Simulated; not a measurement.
# Si2S6, r2SCAN: a self-consistent calculation at fixed positions

Program: an electronic-structure code (development build), plane waves with its own PAW datasets. The cell is a known structure type with other elements put in, then strained and with its atoms displaced. It was generated, and needn't be a real material.

## Input

Lengths are in Å, energies in eV and positions fractional. Keys for the starting density, mixing and convergence are left out.

```yaml
crystal:
  lattice:
    - [5.712319, -0.021928, -0.049069]
    - [-2.87515, 4.945821, 0.089357]
    - [-2.904882, 1.720581, 5.006951]
  atoms:
    - { symbol: Si, position: [0.008428, 0.994827, 0.000733] }
    - { symbol: Si, position: [0.512802, 0.506923, 0.496604] }
    - { symbol: S, position: [0.140582, 0.649651, 0.254746] }
    - { symbol: S, position: [0.379458, 0.261276, 0.249369] }
    - { symbol: S, position: [0.739158, 0.850823, 0.245615] }
    - { symbol: S, position: [0.865144, 0.365152, 0.747673] }
    - { symbol: S, position: [0.638364, 0.742421, 0.761934] }
    - { symbol: S, position: [0.245616, 0.135379, 0.753235] }
kpoints:
  mp_grid: { grid: [4, 4, 4], shift: [0.0, 0.5, 0.5] }
magnetization:
  spin_polarized: false
scf:
  occupations: { method: fermi_dirac, width: 0.0916 }
  lower_state_search: "off"
hamiltonian:
  pseudopotentials: { kind: paw }
  xc: r2scan
basis:
  ecutwfc: 500
```

## Result

- Free energy: -6709.8016 eV per cell, -838.7252 eV per atom (its zero depends on the PAW datasets)
- Energy extrapolated to zero smearing: -6709.6901 eV per cell
- Valence electrons: 44
- k-points at the start of the run: 32
- Spin: not polarised

Electrons near each atom are the smooth valence density's integral over a sphere (radii in Å: Si 1.40, S 1.32). The spheres may overlap, only waves up to 11 Å⁻¹ are summed, and the values aren't ionic charges.

| Atom | Electrons |
|---|---|
| Si 1 | 4.70 |
| Si 2 | 4.64 |
| S 3 | 5.51 |
| S 4 | 5.38 |
| S 5 | 5.49 |
| S 6 | 5.46 |
| S 7 | 5.39 |
| S 8 | 5.44 |

Long-wave Fourier components of the smooth valence density, as its integral over the cell times exp(-iG·r), in electrons:

| h k l | d, Å | Re | Im |
|---|---|---|---|
| 0 0 1 | 4.959 | 0.36 | -0.07 |
| 1 -1 -1 | 4.744 | 0.83 | -0.09 |
| 1 0 0 | 4.675 | -0.47 | 0.28 |
| 0 1 0 | 4.647 | -0.49 | 0.66 |
| 0 1 1 | 4.162 | 8.32 | 0.35 |
| 1 0 -1 | 4.111 | 7.09 | -0.84 |
| 1 -1 0 | 4.074 | 7.68 | -0.71 |
| 1 -1 -2 | 3.016 | -0.59 | -0.09 |
| 1 0 1 | 2.966 | -0.70 | 0.57 |
| 0 1 -1 | 2.933 | -0.79 | 0.08 |
| 1 -2 -1 | 2.859 | -4.69 | -0.53 |
| 2 -1 -1 | 2.856 | -4.95 | -0.58 |
| 1 1 0 | 2.841 | -4.25 | -0.32 |
| 0 1 2 | 2.578 | -0.03 | -0.21 |

This state isn't known to be the ground state.
